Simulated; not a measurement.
# S3Nb3FeO3Ba, a composed functional: a self-consistent calculation at fixed positions

Program: an electronic-structure code (development build), plane waves with its own PAW datasets. The cell is a stack of two films. It was generated, and needn't be a real material.

## Input

Lengths are in Å, energies in eV and positions fractional. Keys for the starting density, mixing and convergence are left out.

```yaml
crystal:
  lattice:
    - [3.645325, -0.012524, -0.011405]
    - [0.012269, -3.585829, -0.022025]
    - [-0.039929, 0.078712, 12.929774]
  atoms:
    - { symbol: S, position: [0.953099, 0.587536, 0.059115] }
    - { symbol: S, position: [0.443098, 0.670913, 0.234859] }
    - { symbol: S, position: [0.962855, 0.613229, 0.418905] }
    - { symbol: Nb, position: [0.488998, 0.132581, 0.112888], spin: 1.0 }
    - { symbol: Nb, position: [0.023708, 0.180979, 0.299203], spin: -1.0 }
    - { symbol: Nb, position: [0.47787, 0.12071, 0.490251], spin: 1.0 }
    - { symbol: Fe, position: [0.553832, 0.922023, 0.863356], spin: -4.0 }
    - { symbol: O, position: [0.547919, 0.42582, 0.860034] }
    - { symbol: O, position: [0.061533, 0.949223, 0.875308] }
    - { symbol: O, position: [0.584755, 0.928662, 0.682757] }
    - { symbol: Ba, position: [0.003049, 0.403518, 0.680678] }
kpoints:
  mp_grid: { grid: [5, 5, 2], shift: [0.0, 0.0, 0.0] }
magnetization:
  spin_polarized: true
scf:
  occupations: { method: fermi_dirac }
hamiltonian:
  pseudopotentials: { kind: paw }
  xc: { exchange: { rpw86: 0.84, slater: 0.16 }, correlation: pbe }
basis:
  ecutwfc: 420
```

## Result

- Free energy: -28556.2660 eV per cell, -2596.0242 eV per atom (its zero depends on the PAW datasets)
- Energy extrapolated to zero smearing: -28556.1442 eV per cell
- Valence electrons: 101
- k-points at the start of the run: 26
- Spin: collinear
- Total spin moment of the cell: about -3.1 μB

Electrons near each atom are the smooth valence density's integral over a sphere (radii in Å: S 1.32, Nb 1.40, Fe 1.40, O 0.95, Ba 1.40). The spheres may overlap, only waves up to 11 Å⁻¹ are summed, and the values aren't ionic charges. The spin moments are the program's own, from other spheres that don't overlap.

| Atom | Electrons | Spin moment, μB |
|---|---|---|
| S 1 | 5.39 | -0.02 |
| S 2 | 5.76 | 0.00 |
| S 3 | 5.74 | 0.00 |
| Nb 4 | 11.45 | 0.10 |
| Nb 5 | 11.64 | -0.02 |
| Nb 6 | 11.18 | 0.12 |
| Fe 7 | 16.93 | -2.35 |
| O 8 | 5.70 | -0.27 |
| O 9 | 5.64 | -0.28 |
| O 10 | 5.65 | -0.07 |
| Ba 11 | 7.59 | 0.00 |

Long-wave Fourier components of the smooth valence density, as its integral over the cell times exp(-iG·r), in electrons:

| h k l | d, Å | Re | Im |
|---|---|---|---|
| 0 0 1 | 12.929 | 5.93 | 3.15 |
| 0 0 2 | 6.464 | -6.95 | 12.4 |
| 0 0 3 | 4.310 | -14.8 | 2.56 |
| 1 0 0 | 3.645 | -16.0 | 3.81 |
| 0 1 0 | 3.586 | 19.3 | -7.34 |
| 1 0 -1 | 3.514 | -0.97 | 12.8 |
| 1 0 1 | 3.503 | -15.0 | -7.88 |
| 0 1 -1 | 3.466 | 13.7 | 1.27 |
| 0 1 1 | 3.444 | -6.01 | 12.2 |
| 0 0 4 | 3.232 | -17.5 | -2.66 |
| 1 0 -2 | 3.184 | -3.53 | -1.08 |
| 1 0 2 | 3.167 | -6.57 | 0.00 |
| 0 1 -2 | 3.152 | 6.02 | -8.42 |
| 0 1 2 | 3.119 | -5.46 | 6.17 |

This state isn't known to be the ground state.
